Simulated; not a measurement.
# IrCr3N, HSE06: a self-consistent calculation at fixed positions

Program: an electronic-structure code (development build), plane waves with its own PAW datasets. The cell is a known structure type with other elements put in, at an estimated volume. It was generated, and needn't be a real material.

## Input

Lengths are in Å, energies in eV and positions fractional. Keys for the starting density, mixing and convergence are left out.

```yaml
crystal:
  lattice:
    - [3.815148, 0.0, 0.0]
    - [0.0, 3.815148, 0.0]
    - [0.0, 0.0, 3.815148]
  atoms:
    - { symbol: Ir, position: [0.0, 0.0, 0.0], spin: -1.0 }
    - { symbol: Cr, position: [0.0, 0.5, 0.5], spin: -3.0 }
    - { symbol: Cr, position: [0.5, 0.0, 0.5], spin: 3.0 }
    - { symbol: Cr, position: [0.5, 0.5, 0.0], spin: 3.0 }
    - { symbol: "N", position: [0.5, 0.5, 0.5], spin: 0.0 }
kpoints:
  mp_grid: { grid: [5, 5, 5], shift: [0, 0, 0] }
magnetization:
  spin_polarized: true
scf:
  occupations: { method: fermi_dirac }
hamiltonian:
  pseudopotentials: { kind: paw }
  xc: hse06
basis:
  ecutwfc: 420
```

## Result

- Free energy: -22451.8144 eV per cell, -4490.3629 eV per atom (its zero depends on the PAW datasets)
- Energy extrapolated to zero smearing: -22451.7954 eV per cell
- Valence electrons: 64
- k-points at the start of the run: 18
- Spin: collinear
- Total spin moment of the cell: about 1.9 μB

Electrons near each atom are the smooth valence density's integral over a sphere (radii in Å: Ir 1.40, Cr 1.40, N 1.02). The spheres may overlap, only waves up to 11 Å⁻¹ are summed, and the values aren't ionic charges. The spin moments are the program's own, from other spheres that don't overlap.

| Atom | Electrons | Spin moment, μB |
|---|---|---|
| Ir 1 | 16.22 | -0.13 |
| Cr 2 | 14.21 | -2.34 |
| Cr 3 | 14.18 | 2.04 |
| Cr 4 | 14.18 | 2.04 |
| N 5 | 5.44 | -0.03 |

Long-wave Fourier components of the smooth valence density, as the integral over the cell of the density times exp(-iG·r), in electrons:

| h k l | d, Å | Re | Im |
|---|---|---|---|
| 0 0 1 | 3.815 | -2.49 | 0.00 |
| 0 1 0 | 3.815 | -2.49 | 0.00 |
| 1 0 0 | 3.815 | -2.40 | 0.00 |
| 0 1 1 | 2.698 | 3.29 | 0.00 |
| 0 1 -1 | 2.698 | 3.29 | 0.00 |
| 1 0 1 | 2.698 | 3.25 | 0.00 |
| 1 0 -1 | 2.698 | 3.25 | 0.00 |
| 1 1 0 | 2.698 | 3.25 | 0.00 |
| 1 -1 0 | 2.698 | 3.25 | 0.00 |
| 1 1 1 | 2.203 | 26.0 | 0.00 |
| 1 1 -1 | 2.203 | 26.0 | 0.00 |
| 1 -1 1 | 2.203 | 26.0 | 0.00 |
| 1 -1 -1 | 2.203 | 26.0 | 0.00 |
| 0 0 2 | 1.908 | 25.9 | 0.00 |

This state isn't known to be the ground state. A hybrid can settle in a wrong state on a partly filled d or f shell, so these values are doubtful.
